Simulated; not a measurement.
# Nb2Cs2Br6, ωPBEh: a self-consistent calculation at fixed positions

Program: an electronic-structure code (development build), plane waves with its own PAW datasets. The cell is a known structure type with other elements put in, at an estimated volume. It was generated, and needn't be a real material.

## Input

Lengths are in Å, energies in eV and positions fractional. Keys for the starting density, mixing and convergence are left out.

```yaml
crystal:
  lattice:
    - [3.867304, 6.698365, 0.0]
    - [-3.867304, 6.698365, 0.0]
    - [0.0, 0.0, 6.457427]
  atoms:
    - { symbol: Nb, position: [0.0, 0.0, 0.0] }
    - { symbol: Nb, position: [0.0, 0.0, 0.5] }
    - { symbol: Cs, position: [0.3333, 0.3334, 0.75] }
    - { symbol: Cs, position: [0.6666, 0.6667, 0.25] }
    - { symbol: Br, position: [0.16, 0.16, 0.25] }
    - { symbol: Br, position: [0.84, 0.32, 0.75] }
    - { symbol: Br, position: [0.68, 0.16, 0.25] }
    - { symbol: Br, position: [0.84, 0.84, 0.75] }
    - { symbol: Br, position: [0.16, 0.68, 0.25] }
    - { symbol: Br, position: [0.32, 0.84, 0.75] }
kpoints:
  mp_grid: { grid: [2, 2, 2], shift: [0, 0, 0] }
magnetization:
  spin_polarized: false
scf:
  occupations: { method: gaussian, width: 0.0172 }
hamiltonian:
  pseudopotentials: { kind: paw }
  xc: wpbeh
basis:
  ecutwfc: 420
```

## Result

The hybrid ran on the mesh above. Its free energy and density were then corrected to a 3×3×3 mesh, by adding the change that a PBE run showed between the two meshes.

- Free energy: -37166.3504 eV per cell, -3716.6350 eV per atom (its zero depends on the PAW datasets)
- Valence electrons: 86
- k-points at the start of the run: 6
- Spin: not polarised

Electrons near each atom are the smooth valence density's integral over a sphere (radii in Å: Nb 1.40, Cs 1.40, Br 1.40). The spheres may overlap, only waves up to 11 Å⁻¹ are summed, and the values aren't ionic charges.

| Atom | Electrons |
|---|---|
| Nb 1 | 11.23 |
| Nb 2 | 11.23 |
| Cs 3 | 6.67 |
| Cs 4 | 6.67 |
| Br 5 | 6.17 |
| Br 6 | 6.18 |
| Br 7 | 6.18 |
| Br 8 | 6.17 |
| Br 9 | 6.18 |
| Br 10 | 6.18 |

Long-wave Fourier components of the smooth valence density, as its integral over the cell times exp(-iG·r), in electrons:

| h k l | d, Å | Re | Im |
|---|---|---|---|
| 0 1 0 | 6.698 | 23.0 | 0.00 |
| 1 0 0 | 6.698 | 23.0 | 0.00 |
| 1 1 0 | 6.698 | 23.1 | 0.00 |
| 0 1 1 | 4.649 | 1.79 | 0.00 |
| 0 1 -1 | 4.649 | -1.79 | 0.00 |
| 1 0 1 | 4.649 | 1.79 | 0.00 |
| 1 0 -1 | 4.649 | -1.79 | 0.00 |
| 1 1 1 | 4.649 | -1.49 | 0.00 |
| 1 1 -1 | 4.649 | 1.49 | 0.00 |
| 1 -1 0 | 3.867 | 17.9 | 0.01 |
| 1 2 0 | 3.867 | 17.7 | 0.00 |
| 2 1 0 | 3.867 | 17.7 | 0.00 |
| 0 2 0 | 3.349 | 1.34 | 0.00 |
| 2 0 0 | 3.349 | 1.34 | 0.00 |

This state isn't known to be the ground state.
